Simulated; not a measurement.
# Ge, PBE: a self-consistent calculation at fixed positions

Program: an electronic-structure code (development build), plane waves with its own PAW datasets. The system is an isolated atom, molecule or cluster in a periodic box.

## Input

Lengths are in Å, energies in eV and positions fractional. Keys for the starting density, mixing and convergence are left out.

```yaml
crystal:
  lattice:
    - [11.120433, 0.0, 0.0]
    - [0.0, 10.082926, 0.0]
    - [0.0, 0.0, 11.991901]
  atoms:
    - { symbol: Ge, position: [0.387217, 0.231157, 0.334568] }
kpoints:
  mp_grid: { grid: [1, 1, 1], shift: [0.0, 0.0, 0.0] }
magnetization:
  spin_polarized: false
scf:
  occupations: { method: fermi_dirac }
  lower_state_search: "off"
hamiltonian:
  pseudopotentials: { kind: paw }
  xc: pbe
basis:
  ecutwfc: 420
```

## Result

- Free energy: -4290.8541 eV per cell, -4290.8541 eV per atom (its zero depends on the PAW datasets)
- Energy extrapolated to zero smearing: -4290.6631 eV per cell
- Valence electrons: 14
- k-points at the start of the run: 1
- Spin: not polarised

Electrons near each atom are the smooth valence density's integral over a sphere (radii in Å: Ge 1.40). The spheres may overlap, only waves up to 11 Å⁻¹ are summed, and the values aren't ionic charges.

| Atom | Electrons |
|---|---|
| Ge 1 | 12.31 |

Long-wave Fourier components of the smooth valence density, as its integral over the cell times exp(-iG·r), in electrons:

| h k l | d, Å | Re | Im |
|---|---|---|---|
| 0 0 1 | 11.992 | -6.86 | -11.7 |
| 1 0 0 | 11.120 | -10.2 | -8.76 |
| 0 1 0 | 10.083 | 1.58 | -13.3 |
| 1 0 1 | 8.154 | -2.30 | 12.8 |
| 1 0 -1 | 8.154 | 12.3 | -4.24 |
| 0 1 1 | 7.718 | -11.9 | 5.20 |
| 0 1 -1 | 7.718 | 10.3 | 7.84 |
| 1 1 0 | 7.470 | -9.49 | 8.73 |
| 1 -1 0 | 7.470 | 7.18 | -10.7 |
| 1 1 1 | 6.340 | 12.0 | 3.65 |
| 1 1 -1 | 6.340 | -2.64 | -12.2 |
| 1 -1 1 | 6.340 | -12.5 | -0.74 |
| 1 -1 -1 | 6.340 | 5.44 | 11.3 |
| 0 0 2 | 5.996 | -6.02 | 10.8 |

This state isn't known to be the ground state.
